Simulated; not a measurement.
# ZrF6Cs2, PBE: a self-consistent calculation at fixed positions

Program: an electronic-structure code (development build), plane waves with its own PAW datasets. The cell is strained, with displaced atoms. It was generated, and needn't be a real material.

## Input

Lengths are in Å, energies in eV and positions fractional. Keys for the starting density, mixing and convergence are left out.

```yaml
crystal:
  lattice:
    - [3.305484, 5.737845, -0.00237]
    - [-3.296866, 5.732869, 0.023292]
    - [-0.020057, 0.009441, 5.142095]
  atoms:
    - { symbol: Zr, position: [0.964297, 0.041436, 0.97956] }
    - { symbol: F, position: [0.193586, 0.688893, 0.174215] }
    - { symbol: F, position: [0.162864, 0.166008, 0.197441] }
    - { symbol: F, position: [0.651619, 0.177363, 0.188152] }
    - { symbol: F, position: [0.833545, 0.324123, 0.799301] }
    - { symbol: F, position: [0.353173, 0.843659, 0.802575] }
    - { symbol: F, position: [0.823807, 0.844424, 0.823928] }
    - { symbol: Cs, position: [0.366824, 0.315194, 0.699942] }
    - { symbol: Cs, position: [0.670516, 0.682286, 0.297976] }
kpoints:
  mp_grid: { grid: [3, 3, 4], shift: [0.5, 0.0, 0.5] }
magnetization:
  spin_polarized: false
scf:
  occupations: { method: fermi_dirac, width: 0.0697 }
  lower_state_search: "off"
hamiltonian:
  pseudopotentials: { kind: paw }
  xc: pbe
basis:
  ecutwfc: 420
```

## Result

- Free energy: -20387.7773 eV per cell, -2265.3086 eV per atom (its zero depends on the PAW datasets)
- Energy extrapolated to zero smearing: -20387.7773 eV per cell
- Valence electrons: 72
- k-points at the start of the run: 18
- Spin: not polarised

Electrons near each atom are the smooth valence density's integral over a sphere (radii in Å: Zr 1.40, F 0.96, Cs 1.40). The spheres may overlap, only waves up to 11 Å⁻¹ are summed, and the values aren't ionic charges.

| Atom | Electrons |
|---|---|
| Zr 1 | 10.14 |
| F 2 | 6.66 |
| F 3 | 6.66 |
| F 4 | 6.69 |
| F 5 | 6.76 |
| F 6 | 6.64 |
| F 7 | 6.68 |
| Cs 8 | 6.69 |
| Cs 9 | 6.69 |

Long-wave Fourier components of the smooth valence density, as its integral over the cell times exp(-iG·r), in electrons:

| h k l | d, Å | Re | Im |
|---|---|---|---|
| 1 1 0 | 5.735 | 10.1 | -1.21 |
| 1 0 0 | 5.726 | 5.70 | 2.56 |
| 0 1 0 | 5.718 | 11.9 | -2.63 |
| 0 0 1 | 5.142 | 19.8 | 1.20 |
| 0 1 1 | 3.840 | 9.58 | 0.62 |
| 1 1 1 | 3.836 | 13.0 | 0.84 |
| 1 0 -1 | 3.835 | 14.2 | 1.26 |
| 1 1 -1 | 3.822 | 9.14 | 0.58 |
| 1 0 1 | 3.816 | 6.05 | 1.69 |
| 0 1 -1 | 3.807 | 12.0 | -2.02 |
| 2 1 0 | 3.311 | 1.21 | -2.29 |
| 1 2 0 | 3.307 | 2.03 | -2.15 |
| 1 -1 0 | 3.301 | 0.97 | 2.87 |
| 2 2 0 | 2.868 | -11.7 | 1.68 |

This state isn't known to be the ground state.
